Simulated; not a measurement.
# P3Ag3Ca3, PBE: a self-consistent calculation at fixed positions

Program: an electronic-structure code (development build), plane waves with its own PAW datasets. The cell matches entry 7209300 of the Crystallography Open Database, at 1.021 times its volume per atom.

## Input

Lengths are in Å, energies in eV and positions fractional. Keys for the starting density, mixing and convergence are left out.

```yaml
crystal:
  lattice:
    - [7.094713, 0.0, 0.0]
    - [-3.547357, 6.144203, 0.0]
    - [0.0, 0.0, 4.203454]
  atoms:
    - { symbol: P, position: [0.3333, 0.6667, 0.0] }
    - { symbol: P, position: [0.6667, 0.3333, 0.0] }
    - { symbol: Ag, position: [0.2505, 0.0, 0.0] }
    - { symbol: Ag, position: [0.7495, 0.7495, 0.0] }
    - { symbol: Ag, position: [0.0, 0.2505, 0.0] }
    - { symbol: Ca, position: [0.5871, 0.0, 0.5] }
    - { symbol: Ca, position: [0.4129, 0.4129, 0.5] }
    - { symbol: Ca, position: [0.0, 0.5871, 0.5] }
    - { symbol: P, position: [0.0, 0.0, 0.5] }
kpoints:
  mp_grid: { grid: [3, 3, 4], shift: [0.0, 0.0, 0.0] }
magnetization:
  spin_polarized: false
scf:
  occupations: { method: fermi_dirac }
  lower_state_search: "off"
hamiltonian:
  pseudopotentials: { kind: paw }
  xc: pbe
basis:
  ecutwfc: 420
```

## Result

- Free energy: -30496.2652 eV per cell, -3388.4739 eV per atom (its zero depends on the PAW datasets)
- Energy extrapolated to zero smearing: -30496.2623 eV per cell
- Valence electrons: 102
- k-points at the start of the run: 12
- Spin: not polarised

Electrons near each atom are the smooth valence density's integral over a sphere (radii in Å: P 1.39, Ag 1.40, Ca 1.40). The spheres may overlap, only waves up to 11 Å⁻¹ are summed, and the values aren't ionic charges.

| Atom | Electrons |
|---|---|
| P 1 | 4.49 |
| P 2 | 4.49 |
| Ag 3 | 18.08 |
| Ag 4 | 18.08 |
| Ag 5 | 18.08 |
| Ca 6 | 8.49 |
| Ca 7 | 8.49 |
| Ca 8 | 8.49 |
| P 9 | 4.46 |

Long-wave Fourier components of the smooth valence density, as its integral over the cell times exp(-iG·r), in electrons:

| h k l | d, Å | Re | Im |
|---|---|---|---|
| 0 1 0 | 6.144 | 11.0 | 0.00 |
| 1 0 0 | 6.144 | 11.0 | 0.00 |
| 1 -1 0 | 6.144 | 11.0 | 0.00 |
| 0 0 1 | 4.204 | 27.5 | 0.00 |
| 1 1 0 | 3.547 | -14.6 | -15.9 |
| 1 -2 0 | 3.547 | -14.6 | -15.9 |
| 2 -1 0 | 3.547 | -14.6 | 15.9 |
| 0 1 1 | 3.469 | 13.4 | 0.00 |
| 0 1 -1 | 3.469 | 13.4 | 0.00 |
| 1 0 1 | 3.469 | 13.4 | 0.00 |
| 1 0 -1 | 3.469 | 13.4 | 0.00 |
| 1 -1 1 | 3.469 | 13.4 | 0.00 |
| 1 -1 -1 | 3.469 | 13.4 | 0.00 |
| 0 2 0 | 3.072 | -1.98 | 0.00 |

This state isn't known to be the ground state.
